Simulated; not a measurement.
# Sb2ZrH2O6, a composed functional: a self-consistent calculation at fixed positions

Program: an electronic-structure code (development build), plane waves with its own PAW datasets. The cell is a known structure type with other elements put in, at an estimated volume, with no exact symmetry. It was generated, and needn't be a real material.

## Input

Lengths are in Å, energies in eV and positions fractional. Keys for the starting density, mixing and convergence are left out.

```yaml
crystal:
  lattice:
    - [5.69655345, -0.02013472, 0.07282205]
    - [-2.86571343, 4.87367504, -0.14442966]
    - [0.0749862, -0.1284359, 5.74352355]
  atoms:
    - { symbol: Sb, position: [0.339755, 0.683586, 0.273688] }
    - { symbol: Sb, position: [0.679281, 0.376787, 0.722663] }
    - { symbol: Zr, position: [0.996088, 0.996741, 0.998729] }
    - { symbol: H, position: [0.313578, 0.681348, 0.544259] }
    - { symbol: H, position: [0.656158, 0.298523, 0.45384] }
    - { symbol: O, position: [0.159203, 0.809669, 0.226449] }
    - { symbol: O, position: [0.175256, 0.361309, 0.237623] }
    - { symbol: O, position: [0.600007, 0.804729, 0.215673] }
    - { symbol: O, position: [0.82916, 0.158961, 0.781212] }
    - { symbol: O, position: [0.840386, 0.672334, 0.771697] }
    - { symbol: O, position: [0.346831, 0.191586, 0.800275] }
kpoints:
  mp_grid: { grid: [4, 4, 3], shift: [0.5, 0.5, 0.5] }
magnetization:
  spin_polarized: false
scf:
  occupations: { method: fermi_dirac }
  lower_state_search: "off"
hamiltonian:
  pseudopotentials: { kind: paw }
  xc: { exchange: { slater: 0.29, pbe: 0.71 }, correlation: pbe }
basis:
  ecutwfc: 420
```

## Result

- Free energy: -20362.8896 eV per cell, -1851.1718 eV per atom (its zero depends on the PAW datasets)
- Energy extrapolated to zero smearing: -20362.8896 eV per cell
- Valence electrons: 80
- k-points at the start of the run: 24
- Spin: not polarised

Electrons near each atom are the smooth valence density's integral over a sphere (radii in Å: Sb 1.40, Zr 1.40, H 0.66, O 0.95). The spheres may overlap, only waves up to 11 Å⁻¹ are summed, and the values aren't ionic charges.

| Atom | Electrons |
|---|---|
| Sb 1 | 18.80 |
| Sb 2 | 16.22 |
| Zr 3 | 10.14 |
| H 4 | 0.79 |
| H 5 | 0.75 |
| O 6 | 6.11 |
| O 7 | 6.09 |
| O 8 | 6.84 |
| O 9 | 5.75 |
| O 10 | 6.39 |
| O 11 | 5.93 |

Long-wave Fourier components of the smooth valence density, as its integral over the cell times exp(-iG·r), in electrons:

| h k l | d, Å | Re | Im |
|---|---|---|---|
| 0 0 1 | 5.738 | 9.54 | -0.32 |
| 1 -1 0 | 4.927 | 0.82 | 0.22 |
| 1 0 0 | 4.900 | 0.09 | -0.73 |
| 0 1 0 | 4.860 | -2.23 | 3.78 |
| 1 -1 1 | 3.823 | 37.7 | 4.93 |
| 0 1 -1 | 3.792 | -14.8 | 0.86 |
| 1 0 -1 | 3.727 | 36.6 | -2.62 |
| 1 0 1 | 3.726 | -18.5 | 2.28 |
| 1 -1 -1 | 3.658 | -16.3 | -4.45 |
| 0 1 1 | 3.630 | 35.7 | -1.44 |
| 0 0 2 | 2.869 | -33.9 | 1.30 |
| 2 -1 0 | 2.848 | 15.7 | -0.88 |
| 1 -2 0 | 2.824 | 13.9 | 6.33 |
| 1 1 0 | 2.809 | 14.7 | -2.53 |

This state isn't known to be the ground state.
